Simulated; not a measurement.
# Na4O8Ga4, PBE: a self-consistent calculation at fixed positions

Program: an electronic-structure code (development build), plane waves with its own PAW datasets. The cell is strained, with displaced atoms. It was generated, and needn't be a real material.

## Input

Lengths are in Å, energies in eV and positions fractional. Keys for the starting density, mixing and convergence are left out.

```yaml
crystal:
  lattice:
    - [5.526401, 0.004704, -0.004169]
    - [0.006165, 7.236288, 0.008558]
    - [-0.004018, 0.006292, 5.326726]
  atoms:
    - { symbol: Na, position: [0.568296, 0.876638, 0.016657] }
    - { symbol: Na, position: [0.432977, 0.12393, 0.507843] }
    - { symbol: Na, position: [0.928248, 0.382356, 0.512162] }
    - { symbol: Na, position: [0.062953, 0.616888, 0.007089] }
    - { symbol: O, position: [0.384554, 0.163862, 0.077997] }
    - { symbol: O, position: [0.617666, 0.839867, 0.572391] }
    - { symbol: O, position: [0.106382, 0.666902, 0.580538] }
    - { symbol: O, position: [0.889587, 0.336784, 0.087339] }
    - { symbol: O, position: [0.960492, 0.913313, 0.157871] }
    - { symbol: O, position: [0.026336, 0.089625, 0.667139] }
    - { symbol: O, position: [0.534128, 0.410156, 0.651155] }
    - { symbol: O, position: [0.462643, 0.578648, 0.153669] }
    - { symbol: Ga, position: [0.058461, 0.12916, 0.999431] }
    - { symbol: Ga, position: [0.936712, 0.875248, 0.516388] }
    - { symbol: Ga, position: [0.435934, 0.625704, 0.50964] }
    - { symbol: Ga, position: [0.567109, 0.373867, 0.010534] }
kpoints:
  mp_grid: { grid: [3, 3, 4], shift: [0.5, 0.0, 0.0] }
magnetization:
  spin_polarized: false
scf:
  occupations: { method: fermi_dirac }
  lower_state_search: "off"
hamiltonian:
  pseudopotentials: { kind: paw }
  xc: pbe
basis:
  ecutwfc: 420
```

## Result

- Free energy: -25626.7329 eV per cell, -1601.6708 eV per atom (its zero depends on the PAW datasets)
- Energy extrapolated to zero smearing: -25626.7329 eV per cell
- Valence electrons: 136
- k-points at the start of the run: 19
- Spin: not polarised

Electrons near each atom are the smooth valence density's integral over a sphere (radii in Å: Na 1.40, O 0.95, Ga 1.40). The spheres may overlap, only waves up to 11 Å⁻¹ are summed, and the values aren't ionic charges.

| Atom | Electrons |
|---|---|
| Na 1 | 8.41 |
| Na 2 | 8.42 |
| Na 3 | 8.45 |
| Na 4 | 8.43 |
| O 5 | 5.73 |
| O 6 | 5.75 |
| O 7 | 5.75 |
| O 8 | 5.76 |
| O 9 | 5.71 |
| O 10 | 5.78 |
| O 11 | 5.73 |
| O 12 | 5.75 |
| Ga 13 | 13.46 |
| Ga 14 | 13.46 |
| Ga 15 | 13.13 |
| Ga 16 | 13.38 |

Long-wave Fourier components of the smooth valence density, as the integral over the cell of the density times exp(-iG·r), in electrons:

| h k l | d, Å | Re | Im |
|---|---|---|---|
| 0 1 0 | 7.236 | -0.50 | -0.76 |
| 1 0 0 | 5.526 | 0.67 | 1.49 |
| 0 0 1 | 5.327 | 0.07 | 0.62 |
| 1 1 0 | 4.396 | 16.7 | 0.69 |
| 1 -1 0 | 4.388 | 16.8 | 0.19 |
| 0 1 1 | 4.295 | 0.07 | -18.4 |
| 0 1 -1 | 4.285 | -0.35 | -19.9 |
| 1 0 -1 | 3.838 | 0.34 | -2.06 |
| 1 0 1 | 3.832 | 0.89 | 1.69 |
| 0 2 0 | 3.618 | 1.00 | 0.51 |
| 1 -1 -1 | 3.391 | 0.21 | -5.65 |
| 1 1 1 | 3.391 | -0.34 | -5.68 |
| 1 1 -1 | 3.390 | 0.14 | -7.42 |
| 1 -1 1 | 3.383 | 0.17 | -3.98 |

This state isn't known to be the ground state.
